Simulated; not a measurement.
# Be2Pd2, PBE: a self-consistent calculation at fixed positions

Program: an electronic-structure code (development build), plane waves with its own PAW datasets. The cell is strained, with displaced atoms. It was generated, and needn't be a real material.

## Input

Lengths are in Å, energies in eV and positions fractional. Keys for the starting density, mixing and convergence are left out.

```yaml
crystal:
  lattice:
    - [2.756528, 0.023402, -2.785622]
    - [0.002152, 2.769684, -0.02125]
    - [2.789222, -0.019098, 2.818315]
  atoms:
    - { symbol: Be, position: [0.023648, 0.992169, 0.010552] }
    - { symbol: Be, position: [0.497782, 0.980194, 0.497618] }
    - { symbol: Pd, position: [0.005047, 0.517719, 0.479775] }
    - { symbol: Pd, position: [0.514114, 0.515992, 0.977688] }
kpoints:
  mp_grid: { grid: [5, 6, 5], shift: [0.5, 0.5, 0.0] }
magnetization:
  spin_polarized: false
scf:
  occupations: { method: fermi_dirac }
  lower_state_search: "off"
hamiltonian:
  pseudopotentials: { kind: paw }
  xc: pbe
basis:
  ecutwfc: 420
```

## Result

- Free energy: -14133.4111 eV per cell, -3533.3528 eV per atom (its zero depends on the PAW datasets)
- Energy extrapolated to zero smearing: -14133.3875 eV per cell
- Valence electrons: 40
- k-points at the start of the run: 75
- Spin: not polarised

Electrons near each atom are the smooth valence density's integral over a sphere (radii in Å: Be 1.31, Pd 1.40). The spheres may overlap, only waves up to 11 Å⁻¹ are summed, and the values aren't ionic charges.

| Atom | Electrons |
|---|---|
| Be 1 | 2.35 |
| Be 2 | 2.35 |
| Pd 3 | 17.68 |
| Pd 4 | 17.67 |

Long-wave Fourier components of the smooth valence density, as its integral over the cell times exp(-iG·r), in electrons:

| h k l | d, Å | Re | Im |
|---|---|---|---|
| 0 0 1 | 3.965 | -0.03 | 0.09 |
| 1 0 0 | 3.918 | 0.04 | 0.62 |
| 1 0 -1 | 2.802 | -20.6 | 4.22 |
| 1 0 1 | 2.773 | -20.8 | -1.72 |
| 0 1 0 | 2.769 | -20.7 | 2.42 |
| 1 1 0 | 2.274 | -0.06 | -0.45 |
| 0 1 1 | 2.260 | 0.01 | -0.24 |
| 1 -1 0 | 2.249 | 0.02 | -0.60 |
| 1 1 -1 | 1.985 | 13.9 | -4.26 |
| 0 0 2 | 1.982 | 14.0 | 3.80 |
| 1 1 1 | 1.961 | 14.3 | -0.46 |
| 2 0 0 | 1.959 | 14.1 | -1.71 |
| 1 -1 1 | 1.958 | 14.0 | 2.51 |
| 1 -1 -1 | 1.955 | 14.1 | -1.25 |

This state isn't known to be the ground state.
